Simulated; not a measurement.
# C4OSiH8, r2SCAN: a self-consistent calculation at fixed positions

Program: an electronic-structure code (development build), plane waves with its own PAW datasets. The system is an isolated atom, molecule or cluster in a periodic box.

## Input

Lengths are in Å, energies in eV and positions fractional. Keys for the starting density, mixing and convergence are left out.

```yaml
crystal:
  lattice:
    - [14.406207, 0.0, 0.0]
    - [0.0, 13.46758, 0.0]
    - [0.0, 0.0, 13.153498]
  atoms:
    - { symbol: C, position: [0.536222144, 0.519538508, 0.481136304] }
    - { symbol: C, position: [0.57803444, 0.462956599, 0.560898445] }
    - { symbol: C, position: [0.536379984, 0.378716112, 0.595246806] }
    - { symbol: O, position: [0.441754853, 0.506805809, 0.447873221] }
    - { symbol: C, position: [0.382076204, 0.543819426, 0.531227442] }
    - { symbol: Si, position: [0.595008614, 0.608665063, 0.417456487] }
    - { symbol: H, position: [0.635549513, 0.492834828, 0.603325104] }
    - { symbol: H, position: [0.475863212, 0.349779003, 0.553295987] }
    - { symbol: H, position: [0.568654723, 0.335543188, 0.656444664] }
    - { symbol: H, position: [0.396235225, 0.628873972, 0.532540194] }
    - { symbol: H, position: [0.313681079, 0.536979185, 0.513526497] }
    - { symbol: H, position: [0.398061989, 0.514012927, 0.601353492] }
    - { symbol: H, position: [0.686318921, 0.627601158, 0.451901702] }
    - { symbol: H, position: [0.551911967, 0.664456812, 0.343555336] }
kpoints:
  mp_grid: { grid: [1, 1, 1], shift: [0.0, 0.0, 0.0] }
magnetization:
  spin_polarized: false
scf:
  occupations: { method: gaussian, width: 0.1189 }
  lower_state_search: "off"
hamiltonian:
  pseudopotentials: { kind: paw }
  xc: r2scan
basis:
  ecutwfc: 500
```

## Result

- Free energy: -2338.0228 eV per cell, -167.0016 eV per atom (its zero depends on the PAW datasets)
- Energy extrapolated to zero smearing: -2338.0228 eV per cell
- Valence electrons: 34
- k-points at the start of the run: 1
- Spin: not polarised

Electrons near each atom are the smooth valence density's integral over a sphere (radii in Å: C 1.06, O 0.95, Si 1.40, H 0.66). The spheres may overlap, only waves up to 11 Å⁻¹ are summed, and the values aren't ionic charges.

| Atom | Electrons |
|---|---|
| C 1 | 4.58 |
| C 2 | 4.71 |
| C 3 | 4.51 |
| O 4 | 5.88 |
| C 5 | 4.70 |
| Si 6 | 4.33 |
| H 7 | 0.89 |
| H 8 | 0.85 |
| H 9 | 0.86 |
| H 10 | 0.81 |
| H 11 | 0.98 |
| H 12 | 0.96 |
| H 13 | 0.76 |
| H 14 | 0.78 |

Long-wave Fourier components of the smooth valence density, as its integral over the cell times exp(-iG·r), in electrons:

| h k l | d, Å | Re | Im |
|---|---|---|---|
| 1 0 0 | 14.406 | -28.4 | 1.09 |
| 0 1 0 | 13.468 | -28.9 | 1.36 |
| 0 0 1 | 13.153 | -29.8 | 1.59 |
| 1 1 0 | 9.838 | 24.6 | -0.10 |
| 1 -1 0 | 9.838 | 23.6 | 0.15 |
| 1 0 1 | 9.714 | 24.8 | -1.64 |
| 1 0 -1 | 9.714 | 24.7 | 1.14 |
| 0 1 1 | 9.410 | 30.0 | -2.67 |
| 0 1 -1 | 9.410 | 21.2 | -0.21 |
| 1 1 1 | 7.878 | -25.6 | 2.63 |
| 1 1 -1 | 7.878 | -18.1 | -3.13 |
| 1 -1 1 | 7.878 | -16.8 | -1.81 |
| 1 -1 -1 | 7.878 | -24.9 | 0.13 |
| 2 0 0 | 7.203 | 15.7 | -1.84 |

This state isn't known to be the ground state.
